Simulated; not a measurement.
# Cr2AlB2Y3Zn3, a composed functional +U: a self-consistent calculation at fixed positions

Program: an electronic-structure code (development build), plane waves with its own PAW datasets. The cell is a stack of two films. It was generated, and needn't be a real material.

## Input

Lengths are in Å, energies in eV and positions fractional. Keys for the starting density, mixing and convergence are left out.

```yaml
crystal:
  lattice:
    - [3.347928, -0.019041, 0.000831]
    - [0.019129, -3.244778, 0.040042]
    - [0.004671, -0.224075, 18.579461]
  atoms:
    - { symbol: Cr, position: [0.054344, 0.120247, 0.132487], spin: 3.0 }
    - { symbol: Cr, position: [0.601906, 0.085247, 0.029298], spin: 3.0 }
    - { symbol: Al, position: [0.585807, 0.575943, 0.232754] }
    - { symbol: B, position: [0.100679, 0.569036, 0.072173] }
    - { symbol: B, position: [0.586946, 0.597293, 0.110415] }
    - { symbol: "Y", position: [0.063698, 0.090784, 0.325663] }
    - { symbol: "Y", position: [0.069061, 0.067374, 0.560925] }
    - { symbol: "Y", position: [0.071989, 0.012825, 0.797794] }
    - { symbol: Zn, position: [0.571386, 0.57333, 0.454431] }
    - { symbol: Zn, position: [0.557365, 0.65162, 0.698934] }
    - { symbol: Zn, position: [0.566164, 0.565015, 0.928683] }
kpoints:
  mp_grid: { grid: [5, 6, 1], shift: [0.0, 0.0, 0.0] }
magnetization:
  spin_polarized: true
scf:
  occupations: { method: cold, width: 0.1619 }
  lower_state_search: full
hamiltonian:
  pseudopotentials: { kind: paw }
  xc: { exchange: r2scan, correlation: pbe }
  hubbard:
    projectors: all-electron-ortho-atomic
    sites: [{ species: Cr, l: d, u: 1.93, j: 0.43 }]
basis:
  ecutwfc: 500
```

## Result

- Free energy: -29167.8686 eV per cell, -2651.6244 eV per atom (its zero depends on the PAW datasets)
- Energy extrapolated to zero smearing: -29167.8677 eV per cell
- Valence electrons: 106
- k-points at the start of the run: 16
- Spin: collinear
- Total spin moment of the cell: about 1.1 μB

Electrons near each atom are the smooth valence density's integral over a sphere (radii in Å: Cr 1.40, Al 1.40, B 1.15, Y 1.40, Zn 1.40). The spheres may overlap, only waves up to 11 Å⁻¹ are summed, and the values aren't ionic charges. The spin moments are the program's own, from other spheres that don't overlap.

| Atom | Electrons | Spin moment, μB |
|---|---|---|
| Cr 1 | 13.94 | -2.15 |
| Cr 2 | 13.55 | 2.95 |
| Al 3 | 2.23 | 0.02 |
| B 4 | 3.35 | -0.01 |
| B 5 | 3.22 | 0.02 |
| Y 6 | 8.97 | 0.07 |
| Y 7 | 8.83 | 0.01 |
| Y 8 | 8.89 | 0.07 |
| Zn 9 | 11.18 | 0.00 |
| Zn 10 | 11.23 | 0.00 |
| Zn 11 | 11.19 | 0.02 |

Long-wave Fourier components of the smooth valence density, as its integral over the cell times exp(-iG·r), in electrons:

| h k l | d, Å | Re | Im |
|---|---|---|---|
| 0 0 1 | 18.575 | 12.0 | -1.03 |
| 0 0 2 | 9.288 | 11.7 | -8.36 |
| 0 0 3 | 6.192 | 1.80 | -16.9 |
| 0 0 4 | 4.644 | 1.62 | -1.07 |
| 0 0 5 | 3.715 | -14.1 | 7.80 |
| 1 0 0 | 3.348 | -8.23 | 6.42 |
| 1 0 1 | 3.295 | -7.20 | -7.13 |
| 1 0 -1 | 3.295 | -1.15 | 16.1 |
| 0 1 0 | 3.244 | 6.64 | -1.09 |
| 0 1 1 | 3.209 | -5.88 | -15.6 |
| 0 1 -1 | 3.182 | 20.9 | 0.17 |
| 1 0 2 | 3.150 | -17.9 | 1.37 |
| 1 0 -2 | 3.149 | -13.0 | 17.5 |
| 0 0 6 | 3.096 | 1.03 | 8.12 |

This state isn't known to be the ground state.
